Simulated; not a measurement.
# Ta2Al2O8, r2SCAN: a self-consistent calculation at fixed positions

Program: an electronic-structure code (development build), plane waves with its own PAW datasets. The cell matches entry 2002498 of the Crystallography Open Database, at 1.032 times its volume per atom.

## Input

Lengths are in Å, energies in eV and positions fractional. Keys for the starting density, mixing and convergence are left out.

```yaml
crystal:
  lattice:
    - [0.0, 3.815803, 0.0]
    - [6.131458, -1.907902, 0.0]
    - [1.985713, 0.0, -6.207087]
  atoms:
    - { symbol: Ta, position: [0.1055, 0.211, 0.7673] }
    - { symbol: Ta, position: [0.8945, 0.789, 0.2327] }
    - { symbol: Al, position: [0.1996, 0.3992, 0.1824] }
    - { symbol: Al, position: [0.8004, 0.6008, 0.8176] }
    - { symbol: O, position: [0.141, 0.282, 0.474] }
    - { symbol: O, position: [0.859, 0.718, 0.526] }
    - { symbol: O, position: [0.262, 0.524, 0.86] }
    - { symbol: O, position: [0.738, 0.476, 0.14] }
    - { symbol: O, position: [0.058, 0.116, 0.134] }
    - { symbol: O, position: [0.942, 0.884, 0.866] }
    - { symbol: O, position: [0.64, 0.28, 0.8] }
    - { symbol: O, position: [0.36, 0.72, 0.2] }
kpoints:
  mp_grid: { grid: [5, 3, 3], shift: [0.0, 0.5, 0.0] }
magnetization:
  spin_polarized: false
scf:
  occupations: { method: fermi_dirac }
  lower_state_search: "off"
hamiltonian:
  pseudopotentials: { kind: paw }
  xc: r2scan
basis:
  ecutwfc: 500
```

## Result

- Free energy: -25535.6292 eV per cell, -2127.9691 eV per atom (its zero depends on the PAW datasets)
- Energy extrapolated to zero smearing: -25535.6292 eV per cell
- Valence electrons: 80
- k-points at the start of the run: 23
- Spin: not polarised

Electrons near each atom are the smooth valence density's integral over a sphere (radii in Å: Ta 1.40, Al 1.40, O 0.95). The spheres may overlap, only waves up to 11 Å⁻¹ are summed, and the values aren't ionic charges.

| Atom | Electrons |
|---|---|
| Ta 1 | 11.89 |
| Ta 2 | 11.89 |
| Al 3 | 3.55 |
| Al 4 | 3.55 |
| O 5 | 5.85 |
| O 6 | 5.85 |
| O 7 | 5.85 |
| O 8 | 5.85 |
| O 9 | 5.86 |
| O 10 | 5.86 |
| O 11 | 5.88 |
| O 12 | 5.88 |

Long-wave Fourier components of the smooth valence density, as the integral over the cell of the density times exp(-iG·r), in electrons:

| h k l | d, Å | Re | Im |
|---|---|---|---|
| 0 0 1 | 6.207 | 10.9 | 0.00 |
| 0 1 0 | 5.840 | -5.01 | 0.00 |
| 0 1 1 | 5.099 | 18.2 | 0.00 |
| 0 1 -1 | 3.724 | -15.9 | 0.00 |
| 1 0 0 | 3.627 | 21.1 | 0.00 |
| 1 -1 0 | 3.627 | 21.1 | 0.00 |
| 1 0 1 | 3.269 | 3.17 | 0.00 |
| 1 -1 -1 | 3.269 | 3.17 | 0.00 |
| 0 1 2 | 3.170 | 1.05 | 0.00 |
| 0 0 2 | 3.103 | -14.9 | 0.00 |
| 0 2 1 | 3.020 | 10.3 | 0.00 |
| 1 0 -1 | 3.010 | -5.02 | 0.00 |
| 1 -1 1 | 3.010 | -5.02 | 0.00 |
| 0 2 0 | 2.920 | -17.7 | 0.00 |

This state isn't known to be the ground state.
